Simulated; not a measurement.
# Pb2V6, PBE: a self-consistent calculation at fixed positions

Program: an electronic-structure code (development build), plane waves with its own PAW datasets. The cell is strained, with displaced atoms. It was generated, and needn't be a real material.

## Input

Lengths are in Å, energies in eV and positions fractional. Keys for the starting density, mixing and convergence are left out.

```yaml
crystal:
  lattice:
    - [4.984959, -0.087722, 0.016402]
    - [-0.087722, 4.897919, -0.030669]
    - [0.016402, -0.030669, 5.096872]
  atoms:
    - { symbol: Pb, position: [0.005016, 0.007973, 0.986986] }
    - { symbol: Pb, position: [0.514838, 0.489059, 0.47235] }
    - { symbol: V, position: [0.245339, 0.02731, 0.485842] }
    - { symbol: V, position: [0.502326, 0.774727, 0.005659] }
    - { symbol: V, position: [0.765222, 0.993379, 0.491752] }
    - { symbol: V, position: [0.493974, 0.253738, 0.982403] }
    - { symbol: V, position: [0.977688, 0.460089, 0.728535] }
    - { symbol: V, position: [0.001634, 0.499009, 0.266453] }
kpoints:
  mp_grid: { grid: [4, 4, 4], shift: [0.5, 0.0, 0.5] }
magnetization:
  spin_polarized: false
scf:
  occupations: { method: methfessel_paxton, width: 0.2369 }
  lower_state_search: "off"
hamiltonian:
  pseudopotentials: { kind: paw }
  xc: pbe
basis:
  ecutwfc: 420
```

## Result

- Free energy: -41284.5093 eV per cell, -5160.5637 eV per atom (its zero depends on the PAW datasets)
- Energy extrapolated to zero smearing: -41284.5106 eV per cell
- Valence electrons: 106
- k-points at the start of the run: 32
- Spin: not polarised

Electrons near each atom are the smooth valence density's integral over a sphere (radii in Å: Pb 1.40, V 1.40). The spheres may overlap, only waves up to 11 Å⁻¹ are summed, and the values aren't ionic charges.

| Atom | Electrons |
|---|---|
| Pb 1 | 12.54 |
| Pb 2 | 12.56 |
| V 3 | 12.38 |
| V 4 | 12.31 |
| V 5 | 12.38 |
| V 6 | 12.39 |
| V 7 | 12.39 |
| V 8 | 12.37 |

Long-wave Fourier components of the smooth valence density, as the integral over the cell of the density times exp(-iG·r), in electrons:

| h k l | d, Å | Re | Im |
|---|---|---|---|
| 0 0 1 | 5.096 | -2.53 | -1.77 |
| 1 0 0 | 4.982 | 1.33 | 1.79 |
| 0 1 0 | 4.895 | 1.62 | -5.60 |
| 1 0 1 | 3.574 | -6.30 | -0.12 |
| 1 -1 0 | 3.555 | 1.18 | -0.04 |
| 0 1 -1 | 3.552 | -1.17 | 0.45 |
| 1 0 -1 | 3.552 | -3.20 | -2.79 |
| 0 1 1 | 3.509 | 5.65 | 2.78 |
| 1 1 0 | 3.432 | -3.17 | -4.19 |
| 1 -1 1 | 2.934 | -1.39 | 0.31 |
| 1 -1 -1 | 2.898 | -1.21 | 1.66 |
| 1 1 -1 | 2.852 | -0.53 | -0.10 |
| 1 1 1 | 2.841 | 2.75 | 0.12 |
| 0 0 2 | 2.548 | 26.7 | 5.80 |

This state isn't known to be the ground state.
